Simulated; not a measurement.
# HgBi2O6, a composed functional: a self-consistent calculation at fixed positions

Program: an electronic-structure code (development build), plane waves with its own PAW datasets. The cell is a known structure type with other elements put in, then strained and with its atoms displaced. It was generated, and needn't be a real material.

## Input

Lengths are in Å, energies in eV and positions fractional. Keys for the starting density, mixing and convergence are left out.

```yaml
crystal:
  lattice:
    - [5.13104, 0.032333, -0.122679]
    - [-2.537518, 4.423791, 0.165216]
    - [-0.126096, 0.123287, 5.308999]
  atoms:
    - { symbol: Hg, position: [0.03587, 0.021957, 0.99508] }
    - { symbol: Bi, position: [0.317687, 0.687886, 0.508461] }
    - { symbol: Bi, position: [0.672754, 0.310026, 0.479621] }
    - { symbol: O, position: [0.399322, 0.979589, 0.313154] }
    - { symbol: O, position: [0.006811, 0.387336, 0.309018] }
    - { symbol: O, position: [0.590324, 0.602074, 0.305613] }
    - { symbol: O, position: [0.943085, 0.599744, 0.711119] }
    - { symbol: O, position: [0.647307, 0.059575, 0.729367] }
    - { symbol: O, position: [0.351808, 0.31877, 0.741417] }
kpoints:
  mp_grid: { grid: [4, 4, 4], shift: [0.5, 0.5, 0.0] }
magnetization:
  spin_polarized: false
scf:
  occupations: { method: gaussian, width: 0.0498 }
  lower_state_search: "off"
hamiltonian:
  pseudopotentials: { kind: paw }
  xc: { exchange: { rpw86: 0.16, pbe: 0.84 }, correlation: lda }
basis:
  ecutwfc: 420
```

## Result

- Free energy: -42373.4685 eV per cell, -4708.1632 eV per atom (its zero depends on the PAW datasets)
- Energy extrapolated to zero smearing: -42373.4685 eV per cell
- Valence electrons: 86
- k-points at the start of the run: 32
- Spin: not polarised

Electrons near each atom are the smooth valence density's integral over a sphere (radii in Å: Hg 1.40, Bi 1.40, O 0.95). The spheres may overlap, only waves up to 11 Å⁻¹ are summed, and the values aren't ionic charges.

| Atom | Electrons |
|---|---|
| Hg 1 | 18.39 |
| Bi 2 | 14.37 |
| Bi 3 | 14.92 |
| O 4 | 6.29 |
| O 5 | 5.99 |
| O 6 | 5.84 |
| O 7 | 5.81 |
| O 8 | 5.95 |
| O 9 | 5.68 |

Long-wave Fourier components of the smooth valence density, as its integral over the cell times exp(-iG·r), in electrons:

| h k l | d, Å | Re | Im |
|---|---|---|---|
| 0 0 1 | 5.300 | -14.6 | 0.71 |
| 1 0 0 | 4.466 | 1.20 | -2.44 |
| 0 1 0 | 4.436 | 2.94 | -5.50 |
| 1 -1 0 | 4.411 | -3.92 | -2.96 |
| 1 -1 -1 | 3.504 | 25.4 | -2.22 |
| 0 1 1 | 3.483 | 24.0 | -0.24 |
| 1 0 -1 | 3.446 | 22.2 | -5.53 |
| 1 0 1 | 3.385 | 20.9 | -0.88 |
| 0 1 -1 | 3.326 | 18.7 | -4.10 |
| 1 -1 1 | 3.288 | 29.2 | 0.79 |
| 0 0 2 | 2.650 | 3.67 | 6.62 |
| 1 1 0 | 2.578 | 11.5 | -3.99 |
| 2 -1 0 | 2.563 | 14.6 | -4.75 |
| 1 -2 0 | 2.546 | 11.5 | 1.17 |

This state isn't known to be the ground state.
